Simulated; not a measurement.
# F6PdCd, r2SCAN with spin-orbit coupling: a self-consistent calculation at fixed positions

Program: an electronic-structure code (development build), plane waves with its own PAW datasets. The cell is a known structure type with other elements put in, at an estimated volume. It was generated, and needn't be a real material.

## Input

Lengths are in Å, energies in eV and positions fractional. Keys for the starting density, mixing and convergence are left out.

```yaml
crystal:
  lattice:
    - [2.56127, 4.436243, 0.0]
    - [-2.56127, 4.436243, 0.0]
    - [0.0, -2.957496, 4.722391]
  atoms:
    - { symbol: F, position: [0.244, 0.624, 0.775] }
    - { symbol: F, position: [0.907, 0.244, 0.775] }
    - { symbol: F, position: [0.624, 0.907, 0.775] }
    - { symbol: F, position: [0.756, 0.376, 0.225] }
    - { symbol: F, position: [0.093, 0.756, 0.225] }
    - { symbol: F, position: [0.376, 0.093, 0.225] }
    - { symbol: Pd, position: [0.0, 0.0, 0.0], spin: 1, spin_axis: [0.0, -0.53077, 0.84751] }
    - { symbol: Cd, position: [0.5, 0.5, 0.5] }
kpoints:
  mp_grid: { grid: [4, 4, 4], shift: [0.0, 0.0, 0.0] }
magnetization:
  noncollinear: true
  spin_orbit: true
scf:
  occupations: { method: fermi_dirac }
hamiltonian:
  pseudopotentials: { kind: paw_fr }
  xc: r2scan
basis:
  ecutwfc: 500
```

## Result

- Free energy: -20094.2015 eV per cell, -2511.7752 eV per atom (its zero depends on the PAW datasets)
- Energy extrapolated to zero smearing: -20094.2015 eV per cell
- Valence electrons: 80
- k-points at the start of the run: 36
- Spin: spinor wavefunctions, with every site's spin moment under 0.01 μB

Electrons near each atom are the smooth valence density's integral over a sphere (radii in Å: F 0.96, Pd 1.40, Cd 1.40). The spheres may overlap, only waves up to 11 Å⁻¹ are summed, and the values aren't ionic charges.

| Atom | Electrons |
|---|---|
| F 1 | 6.74 |
| F 2 | 6.74 |
| F 3 | 6.74 |
| F 4 | 6.74 |
| F 5 | 6.74 |
| F 6 | 6.74 |
| Pd 7 | 18.08 |
| Cd 8 | 18.78 |

Long-wave Fourier components of the smooth valence density, as its integral over the cell times exp(-iG·r), in electrons:

| h k l | d, Å | Re | Im |
|---|---|---|---|
| 0 0 1 | 4.722 | 3.95 | 0.00 |
| 0 1 0 | 4.234 | -0.12 | 0.00 |
| 1 0 0 | 4.234 | -0.12 | 0.00 |
| 1 1 -1 | 4.234 | -0.12 | 0.00 |
| 0 1 -1 | 3.760 | 31.4 | 0.00 |
| 1 0 -1 | 3.760 | 31.4 | 0.00 |
| 1 1 0 | 3.760 | 31.4 | 0.00 |
| 0 1 1 | 2.768 | 20.9 | 0.00 |
| 1 0 1 | 2.768 | 20.9 | 0.00 |
| 1 1 -2 | 2.768 | 20.9 | 0.00 |
| 1 -1 0 | 2.561 | 7.53 | 0.00 |
| 1 2 -1 | 2.561 | 7.53 | 0.00 |
| 2 1 -1 | 2.561 | 7.53 | 0.00 |
| 0 1 -2 | 2.388 | -2.86 | 0.00 |

This state isn't known to be the ground state.
